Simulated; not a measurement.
# Ni2MnSn, PBE0: a self-consistent calculation at fixed positions

Program: an electronic-structure code (development build), plane waves with its own PAW datasets. The cell matches entry 1538638 of the Crystallography Open Database, at 0.996 times its volume per atom.

## Input

Lengths are in Å, energies in eV and positions fractional. Keys for the starting density, mixing and convergence are left out.

```yaml
crystal:
  lattice:
    - [0.0, 3.020331, 3.020331]
    - [3.020331, 0.0, 3.020331]
    - [3.020331, 3.020331, 0.0]
  atoms:
    - { symbol: Ni, position: [0.25, 0.25, 0.25], spin: 2.0 }
    - { symbol: Ni, position: [0.75, 0.75, 0.75], spin: 2.0 }
    - { symbol: Mn, position: [0.0, 0.0, 0.0], spin: 4.5 }
    - { symbol: Sn, position: [0.5, 0.5, 0.5], spin: 0.0 }
kpoints:
  mp_grid: { grid: [5, 5, 5], shift: [0, 0, 0] }
magnetization:
  spin_polarized: true
scf:
  occupations: { method: fermi_dirac }
hamiltonian:
  pseudopotentials: { kind: paw }
  xc: pbe0
basis:
  ecutwfc: 420
```

## Result

- Free energy: -21602.7822 eV per cell, -5400.6955 eV per atom (its zero depends on the PAW datasets)
- Energy extrapolated to zero smearing: -21602.7744 eV per cell
- Valence electrons: 65
- k-points at the start of the run: 10
- Spin: collinear
- Total spin moment of the cell: about 5.8 μB

Electrons near each atom are the smooth valence density's integral over a sphere (radii in Å: Ni 1.38, Mn 1.40, Sn 1.40). The spheres may overlap, only waves up to 11 Å⁻¹ are summed, and the values aren't ionic charges. The spin moments are the program's own, from other spheres that don't overlap.

| Atom | Electrons | Spin moment, μB |
|---|---|---|
| Ni 1 | 17.82 | 0.79 |
| Ni 2 | 17.82 | 0.79 |
| Mn 3 | 14.37 | 4.16 |
| Sn 4 | 12.63 | 0.01 |

Long-wave Fourier components of the smooth valence density, as its integral over the cell times exp(-iG·r), in electrons:

| h k l | d, Å | Re | Im |
|---|---|---|---|
| 0 1 0 | 3.488 | 2.05 | 0.00 |
| 1 0 0 | 3.488 | 2.05 | 0.00 |
| 0 0 1 | 3.488 | 2.05 | 0.00 |
| 1 1 1 | 3.488 | 2.05 | 0.00 |
| 0 1 1 | 3.020 | -8.83 | 0.00 |
| 1 0 1 | 3.020 | -8.83 | 0.00 |
| 1 1 0 | 3.020 | -8.78 | 0.00 |
| 1 -1 0 | 2.136 | 35.8 | 0.00 |
| 0 1 -1 | 2.136 | 35.8 | 0.00 |
| 1 0 -1 | 2.136 | 35.8 | 0.00 |
| 1 2 1 | 2.136 | 35.8 | 0.00 |
| 2 1 1 | 2.136 | 35.8 | 0.00 |
| 1 1 2 | 2.136 | 35.8 | 0.00 |
| 1 -1 1 | 1.821 | 2.25 | 0.00 |

This state isn't known to be the ground state.
